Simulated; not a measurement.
# Ba2Te2Si2, a composed functional: a self-consistent calculation at fixed positions

Program: an electronic-structure code (development build), plane waves with its own PAW datasets. The cell is a known structure type with other elements put in, then strained and with its atoms displaced. It was generated, and needn't be a real material.

## Input

Lengths are in Å, energies in eV and positions fractional. Keys for the starting density, mixing and convergence are left out.

```yaml
crystal:
  lattice:
    - [3.989863, 0.048263, -0.124295]
    - [0.048263, 4.144343, -0.039659]
    - [-0.272999, -0.087107, 8.85541]
  atoms:
    - { symbol: Ba, position: [0.038094, 0.511723, 0.237681] }
    - { symbol: Ba, position: [0.499795, 0.030597, 0.770834] }
    - { symbol: Te, position: [0.994219, 0.509242, 0.615842] }
    - { symbol: Te, position: [0.495314, 0.96403, 0.37949] }
    - { symbol: Si, position: [0.007305, 0.987083, 0.992036] }
    - { symbol: Si, position: [0.530883, 0.488778, 0.007637] }
kpoints:
  mp_grid: { grid: [5, 4, 2], shift: [0.5, 0.0, 0.0] }
magnetization:
  spin_polarized: false
scf:
  occupations: { method: fermi_dirac }
  lower_state_search: "off"
hamiltonian:
  pseudopotentials: { kind: paw }
  xc:
    exchange: { pbe: { weight: 1.0, kappa: 0.611, mu: 0.1781 } }
    correlation: { pbe: { weight: 1.0, beta: 0.0326 } }
basis:
  ecutwfc: 420
```

## Result

- Free energy: -27025.2475 eV per cell, -4504.2079 eV per atom (its zero depends on the PAW datasets)
- Energy extrapolated to zero smearing: -27025.1621 eV per cell
- Valence electrons: 60
- k-points at the start of the run: 22
- Spin: not polarised

Electrons near each atom are the smooth valence density's integral over a sphere (radii in Å: Ba 1.40, Te 1.40, Si 1.40). The spheres may overlap, only waves up to 11 Å⁻¹ are summed, and the values aren't ionic charges.

| Atom | Electrons |
|---|---|
| Ba 1 | 7.69 |
| Ba 2 | 7.67 |
| Te 3 | 14.20 |
| Te 4 | 14.24 |
| Si 5 | 3.20 |
| Si 6 | 3.21 |

Long-wave Fourier components of the smooth valence density, as its integral over the cell times exp(-iG·r), in electrons:

| h k l | d, Å | Re | Im |
|---|---|---|---|
| 0 0 1 | 8.841 | -13.3 | -0.36 |
| 0 0 2 | 4.421 | -5.00 | 0.69 |
| 0 1 0 | 4.143 | -0.37 | 2.72 |
| 1 0 0 | 3.983 | -0.11 | -0.89 |
| 0 1 -1 | 3.778 | -1.92 | 2.72 |
| 0 1 1 | 3.725 | 3.22 | -7.51 |
| 1 0 -1 | 3.719 | 1.15 | -5.62 |
| 1 0 1 | 3.551 | -1.97 | 5.98 |
| 1 0 -2 | 3.054 | 0.06 | 21.2 |
| 0 1 -2 | 3.051 | 0.94 | -19.9 |
| 0 1 2 | 2.996 | -1.80 | 20.6 |
| 0 0 3 | 2.947 | 11.3 | 0.68 |
| 1 1 0 | 2.905 | -22.3 | -0.61 |
| 1 0 2 | 2.873 | 1.08 | -18.2 |

This state isn't known to be the ground state.
